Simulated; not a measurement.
# Pb2Mn2Rh4, HSE06: a self-consistent calculation at fixed positions

Program: an electronic-structure code (development build), plane waves with its own PAW datasets. The cell is strained, with displaced atoms. It was generated, and needn't be a real material.

## Input

Lengths are in Å, energies in eV and positions fractional. Keys for the starting density, mixing and convergence are left out.

```yaml
crystal:
  lattice:
    - [-3.225182, 6.28341, 3.300495]
    - [3.077429, -0.04581, 3.244362]
    - [3.019711, 3.033015, 0.011909]
  atoms:
    - { symbol: Pb, position: [0.232759, 0.709474, 0.543444] }
    - { symbol: Pb, position: [0.721623, 0.279254, 0.522842] }
    - { symbol: Mn, position: [0.989972, 0.043002, 0.974605] }
    - { symbol: Mn, position: [0.546881, 0.526863, 0.942107] }
    - { symbol: Rh, position: [0.154289, 0.447104, 0.257872] }
    - { symbol: Rh, position: [0.652775, 0.898598, 0.246094] }
    - { symbol: Rh, position: [0.402772, 0.040092, 0.78236] }
    - { symbol: Rh, position: [0.853237, 0.615022, 0.787959] }
kpoints:
  mp_grid: { grid: [2, 3, 3], shift: [0, 0, 0] }
magnetization:
  spin_polarized: false
scf:
  occupations: { method: fermi_dirac }
hamiltonian:
  pseudopotentials: { kind: paw }
  xc: hse06
basis:
  ecutwfc: 420
```

## Result

The hybrid ran on the mesh above. Its free energy and density were then corrected to a 3×5×5 mesh, by adding the change that a PBE run showed between the two meshes.

- Free energy: -57227.2797 eV per cell, -7153.4100 eV per atom (its zero depends on the PAW datasets)
- Valence electrons: 126
- k-points at the start of the run: 10
- Spin: not polarised

Electrons near each atom are the smooth valence density's integral over a sphere (radii in Å: Pb 1.40, Mn 1.40, Rh 1.40). The spheres may overlap, only waves up to 11 Å⁻¹ are summed, and the values aren't ionic charges.

| Atom | Electrons |
|---|---|
| Pb 1 | 12.48 |
| Pb 2 | 12.58 |
| Mn 3 | 14.34 |
| Mn 4 | 14.82 |
| Rh 5 | 16.61 |
| Rh 6 | 16.62 |
| Rh 7 | 16.51 |
| Rh 8 | 16.57 |

Long-wave Fourier components of the smooth valence density, as its integral over the cell times exp(-iG·r), in electrons:

| h k l | d, Å | Re | Im |
|---|---|---|---|
| 1 0 0 | 7.406 | -3.80 | 8.22 |
| 0 1 0 | 3.882 | -3.38 | 7.45 |
| 2 0 0 | 3.703 | -4.02 | -9.71 |
| 1 0 1 | 3.696 | -2.04 | 0.71 |
| 0 1 1 | 3.694 | 2.32 | 2.27 |
| 1 -1 0 | 3.660 | -5.05 | 3.06 |
| 1 1 1 | 3.584 | 18.2 | -4.29 |
| 0 0 1 | 3.567 | 9.82 | 8.91 |
| 1 1 0 | 3.252 | -5.93 | -0.13 |
| 2 0 1 | 3.096 | -5.23 | 15.3 |
| 1 -1 -1 | 3.083 | -7.47 | 0.57 |
| 2 1 1 | 2.900 | 0.87 | 0.75 |
| 2 -1 0 | 2.894 | 11.9 | 16.1 |
| 1 0 -1 | 2.881 | 3.28 | 8.73 |

This state isn't known to be the ground state.
